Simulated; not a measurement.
# Cd4Sn2F2, PBE: a self-consistent calculation at fixed positions

Program: an electronic-structure code (development build), plane waves with its own PAW datasets. The cell is a known structure type with other elements put in, then strained and with its atoms displaced. It was generated, and needn't be a real material.

## Input

Lengths are in Å, energies in eV and positions fractional. Keys for the starting density, mixing and convergence are left out.

```yaml
crystal:
  lattice:
    - [4.227825, 0.033393, -0.073964]
    - [0.033393, 4.208023, 0.035685]
    - [-0.157322, 0.075902, 8.984688]
  atoms:
    - { symbol: Cd, position: [0.25136, 0.196514, 0.35625] }
    - { symbol: Cd, position: [0.78192, 0.739956, 0.641171] }
    - { symbol: Cd, position: [0.234698, 0.766763, 0.013225] }
    - { symbol: Cd, position: [0.732937, 0.257991, 0.001376] }
    - { symbol: Sn, position: [0.293642, 0.286571, 0.822228] }
    - { symbol: Sn, position: [0.766695, 0.754523, 0.207635] }
    - { symbol: F, position: [0.238765, 0.744379, 0.490824] }
    - { symbol: F, position: [0.754961, 0.281863, 0.50523] }
kpoints:
  mp_grid: { grid: [4, 4, 2], shift: [0.5, 0.5, 0.5] }
magnetization:
  spin_polarized: false
scf:
  occupations: { method: fermi_dirac, width: 0.1229 }
  lower_state_search: "off"
hamiltonian:
  pseudopotentials: { kind: paw }
  xc: pbe
basis:
  ecutwfc: 420
```

## Result

- Free energy: -46680.6100 eV per cell, -5835.0763 eV per atom (its zero depends on the PAW datasets)
- Energy extrapolated to zero smearing: -46680.5219 eV per cell
- Valence electrons: 122
- k-points at the start of the run: 16
- Spin: not polarised

Electrons near each atom are the smooth valence density's integral over a sphere (radii in Å: Cd 1.40, Sn 1.40, F 0.96). The spheres may overlap, only waves up to 11 Å⁻¹ are summed, and the values aren't ionic charges.

| Atom | Electrons |
|---|---|
| Cd 1 | 18.54 |
| Cd 2 | 18.50 |
| Cd 3 | 19.01 |
| Cd 4 | 19.07 |
| Sn 5 | 12.43 |
| Sn 6 | 12.32 |
| F 7 | 6.65 |
| F 8 | 6.64 |

Long-wave Fourier components of the smooth valence density, as its integral over the cell times exp(-iG·r), in electrons:

| h k l | d, Å | Re | Im |
|---|---|---|---|
| 0 0 1 | 8.980 | 9.64 | -2.95 |
| 0 0 2 | 4.490 | 22.3 | 0.17 |
| 1 0 0 | 4.226 | 1.80 | -0.01 |
| 0 1 0 | 4.207 | 1.63 | 1.17 |
| 1 0 -1 | 3.876 | 4.13 | -0.55 |
| 0 1 1 | 3.835 | -4.86 | -9.69 |
| 0 1 -1 | 3.785 | 2.59 | 4.62 |
| 1 0 1 | 3.772 | -11.2 | -2.53 |
| 1 0 -2 | 3.133 | -35.7 | 3.71 |
| 0 1 2 | 3.097 | 37.1 | 1.37 |
| 0 1 -2 | 3.044 | -37.7 | -5.48 |
| 1 0 2 | 3.024 | 35.8 | -6.57 |
| 1 1 0 | 3.006 | -3.61 | 2.52 |
| 0 0 3 | 2.993 | 26.0 | 0.52 |

This state isn't known to be the ground state.
